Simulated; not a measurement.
# Mn2TaMg3, PBE: a self-consistent calculation at fixed positions

Program: an electronic-structure code (development build), plane waves with its own PAW datasets. The cell is a known structure type with other elements put in, then strained and with its atoms displaced. It was generated, and needn't be a real material.

## Input

Lengths are in Å, energies in eV and positions fractional. Keys for the starting density, mixing and convergence are left out.

```yaml
crystal:
  lattice:
    - [2.947394, 5.08716, -0.043484]
    - [-2.983966, 5.108275, -0.016323]
    - [-0.018264, -0.023219, 4.004165]
  atoms:
    - { symbol: Mn, position: [0.309511, 0.33618, 0.458802] }
    - { symbol: Mn, position: [0.66837, 0.664658, 0.500711] }
    - { symbol: Ta, position: [0.003777, 0.98115, 0.954238] }
    - { symbol: Mg, position: [0.506442, 0.485336, 0.028171] }
    - { symbol: Mg, position: [0.512498, 0.994487, 0.008337] }
    - { symbol: Mg, position: [0.997272, 0.533191, 0.974457] }
kpoints:
  mp_grid: { grid: [4, 4, 5], shift: [0.5, 0.0, 0.5] }
magnetization:
  spin_polarized: false
scf:
  occupations: { method: gaussian, width: 0.1688 }
  lower_state_search: "off"
hamiltonian:
  pseudopotentials: { kind: paw }
  xc: pbe
basis:
  ecutwfc: 420
```

## Result

- Free energy: -23491.7986 eV per cell, -3915.2998 eV per atom (its zero depends on the PAW datasets)
- Energy extrapolated to zero smearing: -23491.7094 eV per cell
- Valence electrons: 73
- k-points at the start of the run: 40
- Spin: not polarised

Electrons near each atom are the smooth valence density's integral over a sphere (radii in Å: Mn 1.40, Ta 1.40, Mg 1.40). The spheres may overlap, only waves up to 11 Å⁻¹ are summed, and the values aren't ionic charges.

| Atom | Electrons |
|---|---|
| Mn 1 | 14.20 |
| Mn 2 | 14.20 |
| Ta 3 | 10.72 |
| Mg 4 | 9.27 |
| Mg 5 | 9.30 |
| Mg 6 | 9.39 |

Long-wave Fourier components of the smooth valence density, as its integral over the cell times exp(-iG·r), in electrons:

| h k l | d, Å | Re | Im |
|---|---|---|---|
| 0 1 0 | 5.143 | -11.9 | 2.53 |
| 1 0 0 | 5.111 | -9.81 | 0.16 |
| 1 1 0 | 5.097 | -13.1 | 2.46 |
| 0 0 1 | 4.004 | 8.22 | -1.21 |
| 1 0 -1 | 3.173 | 10.9 | -4.64 |
| 1 1 -1 | 3.167 | 9.03 | 2.27 |
| 0 1 1 | 3.162 | 7.34 | 4.62 |
| 0 1 -1 | 3.156 | 13.3 | -1.52 |
| 1 1 1 | 3.131 | 12.7 | 5.28 |
| 1 0 1 | 3.131 | 5.68 | 6.84 |
| 1 -1 0 | 2.966 | 19.7 | -1.13 |
| 1 2 0 | 2.958 | 19.0 | -1.06 |
| 2 1 0 | 2.939 | 19.2 | 3.47 |
| 0 2 0 | 2.571 | 15.2 | 0.28 |

This state isn't known to be the ground state.
